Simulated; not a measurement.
# NiMn3N, a composed functional: a self-consistent calculation at fixed positions

Program: an electronic-structure code (development build), plane waves with its own PAW datasets. The cell is strained, with displaced atoms. It was generated, and needn't be a real material.

## Input

Lengths are in Å, energies in eV and positions fractional. Keys for the starting density, mixing and convergence are left out.

```yaml
crystal:
  lattice:
    - [3.95394, 0.03492, 0.067585]
    - [0.03492, 3.810005, -0.082456]
    - [0.067585, -0.082456, 4.143399]
  atoms:
    - { symbol: Ni, position: [0.005361, 0.999194, 0.013592], spin: 2.0 }
    - { symbol: Mn, position: [0.994872, 0.493288, 0.498844], spin: 4.5 }
    - { symbol: Mn, position: [0.492185, 0.005824, 0.505936], spin: 4.5 }
    - { symbol: Mn, position: [0.493025, 0.505174, 0.998467], spin: 4.5 }
    - { symbol: "N", position: [0.49746, 0.495007, 0.502421] }
kpoints:
  mp_grid: { grid: [3, 3, 3], shift: [0, 0, 0] }
magnetization:
  spin_polarized: true
scf:
  occupations: { method: fermi_dirac }
  lower_state_search: full
hamiltonian:
  pseudopotentials: { kind: paw }
  xc:
    exchange: pbe
    correlation: pbe
    exx: { coeff: 0.35, omega: 0.243 }
basis:
  ecutwfc: 420
```

## Result

The hybrid ran on the mesh above. Its free energy and density were then corrected to a 5×5×4 mesh, by adding the change that a PBE run showed between the two meshes.

- Free energy: -17916.3482 eV per cell, -3583.2696 eV per atom (its zero depends on the PAW datasets)
- Valence electrons: 68
- k-points at the start of the run: 14
- Spin: collinear
- Total spin moment of the cell: about 4.9 μB

Electrons near each atom are the smooth valence density's integral over a sphere (radii in Å: Ni 1.38, Mn 1.40, N 1.02). The spheres may overlap, only waves up to 11 Å⁻¹ are summed, and the values aren't ionic charges. The spin moments are the program's own, from other spheres that don't overlap.

| Atom | Electrons | Spin moment, μB |
|---|---|---|
| Ni 1 | 17.49 | 0.94 |
| Mn 2 | 14.66 | 3.62 |
| Mn 3 | 14.88 | -3.42 |
| Mn 4 | 14.45 | 3.77 |
| N 5 | 5.25 | -0.07 |

Long-wave Fourier components of the smooth valence density, as the integral over the cell of the density times exp(-iG·r), in electrons:

| h k l | d, Å | Re | Im |
|---|---|---|---|
| 0 0 1 | 4.139 | -0.82 | -0.78 |
| 1 0 0 | 3.952 | -0.64 | -1.30 |
| 0 1 0 | 3.807 | -0.54 | -0.60 |
| 1 0 1 | 2.908 | 6.51 | -2.43 |
| 0 1 -1 | 2.862 | 6.52 | 2.14 |
| 1 0 -1 | 2.811 | 6.43 | 1.05 |
| 1 1 0 | 2.768 | 6.49 | -0.97 |
| 0 1 1 | 2.745 | 6.41 | 0.44 |
| 1 -1 0 | 2.716 | 6.40 | -0.56 |
| 1 -1 1 | 2.328 | 34.8 | -0.24 |
| 1 1 -1 | 2.308 | 34.7 | 1.51 |
| 1 1 1 | 2.294 | 34.4 | -0.75 |
| 1 -1 -1 | 2.217 | 33.6 | 1.95 |
| 0 0 2 | 2.069 | 36.2 | -2.21 |

This state isn't known to be the ground state. The atoms' spin moments are those before the correction to the finer mesh.
